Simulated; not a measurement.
# Nd4Pb2Zn10, PBE: a self-consistent calculation at fixed positions

Program: an electronic-structure code (development build), plane waves with its own PAW datasets. The cell matches entry 4335669 of the Crystallography Open Database, at 0.991 times its volume per atom.

## Input

Lengths are in Å, energies in eV and positions fractional. Keys for the starting density, mixing and convergence are left out.

```yaml
crystal:
  lattice:
    - [4.446057, 0.0, 0.0]
    - [2.223028, -8.286132, 0.0]
    - [0.0, 0.0, -9.091416]
  atoms:
    - { symbol: Nd, position: [0.79623, 0.40754, 0.75] }
    - { symbol: Nd, position: [0.20377, 0.59246, 0.25] }
    - { symbol: Nd, position: [0.0, 0.0, 0.0] }
    - { symbol: Nd, position: [0.0, 0.0, 0.5] }
    - { symbol: Pb, position: [0.44645, 0.1071, 0.75] }
    - { symbol: Pb, position: [0.55355, 0.8929, 0.25] }
    - { symbol: Zn, position: [0.18524, 0.62952, 0.89111] }
    - { symbol: Zn, position: [0.81476, 0.37048, 0.39111] }
    - { symbol: Zn, position: [0.81476, 0.37048, 0.10889] }
    - { symbol: Zn, position: [0.18524, 0.62952, 0.60889] }
    - { symbol: Zn, position: [0.34238, 0.31524, 0.98427] }
    - { symbol: Zn, position: [0.65762, 0.68476, 0.48427] }
    - { symbol: Zn, position: [0.65762, 0.68476, 0.01573] }
    - { symbol: Zn, position: [0.34238, 0.31524, 0.51573] }
    - { symbol: Zn, position: [0.60771, 0.78458, 0.75] }
    - { symbol: Zn, position: [0.39229, 0.21542, 0.25] }
kpoints:
  mp_grid: { grid: [4, 2, 2], shift: [0.0, 0.0, 0.5] }
magnetization:
  spin_polarized: false
scf:
  occupations: { method: fermi_dirac }
  lower_state_search: "off"
hamiltonian:
  pseudopotentials: { kind: paw }
  xc: pbe
basis:
  ecutwfc: 420
```

## Result

- Free energy: -86326.3275 eV per cell, -5395.3955 eV per atom (its zero depends on the PAW datasets)
- Energy extrapolated to zero smearing: -86325.0363 eV per cell
- Valence electrons: 204
- k-points at the start of the run: 6
- Spin: not polarised

Electrons near each atom are the smooth valence density's integral over a sphere (radii in Å: Nd 1.40, Pb 1.40, Zn 1.40). The spheres may overlap, only waves up to 11 Å⁻¹ are summed, and the values aren't ionic charges.

| Atom | Electrons |
|---|---|
| Nd 1 | 11.59 |
| Nd 2 | 11.59 |
| Nd 3 | 11.48 |
| Nd 4 | 11.48 |
| Pb 5 | 12.28 |
| Pb 6 | 12.28 |
| Zn 7 | 11.37 |
| Zn 8 | 11.37 |
| Zn 9 | 11.37 |
| Zn 10 | 11.37 |
| Zn 11 | 11.40 |
| Zn 12 | 11.40 |
| Zn 13 | 11.40 |
| Zn 14 | 11.40 |
| Zn 15 | 11.27 |
| Zn 16 | 11.27 |

Long-wave Fourier components of the smooth valence density, as its integral over the cell times exp(-iG·r), in electrons:

| h k l | d, Å | Re | Im |
|---|---|---|---|
| 0 1 0 | 8.286 | -20.5 | 0.00 |
| 0 1 1 | 6.124 | -10.0 | 0.00 |
| 0 1 -1 | 6.124 | 10.0 | 0.00 |
| 0 0 2 | 4.546 | 6.70 | 0.00 |
| 1 0 0 | 4.294 | -16.6 | 0.00 |
| 1 1 0 | 4.294 | -16.6 | 0.00 |
| 0 2 0 | 4.143 | -17.1 | 0.00 |
| 0 1 2 | 3.985 | -7.48 | 0.00 |
| 0 1 -2 | 3.985 | -7.48 | 0.00 |
| 1 1 1 | 3.883 | -3.23 | 0.00 |
| 1 1 -1 | 3.883 | 3.23 | 0.00 |
| 1 0 1 | 3.883 | 3.22 | 0.00 |
| 1 0 -1 | 3.883 | -3.22 | 0.00 |
| 0 2 1 | 3.770 | 15.9 | 0.00 |

This state isn't known to be the ground state.
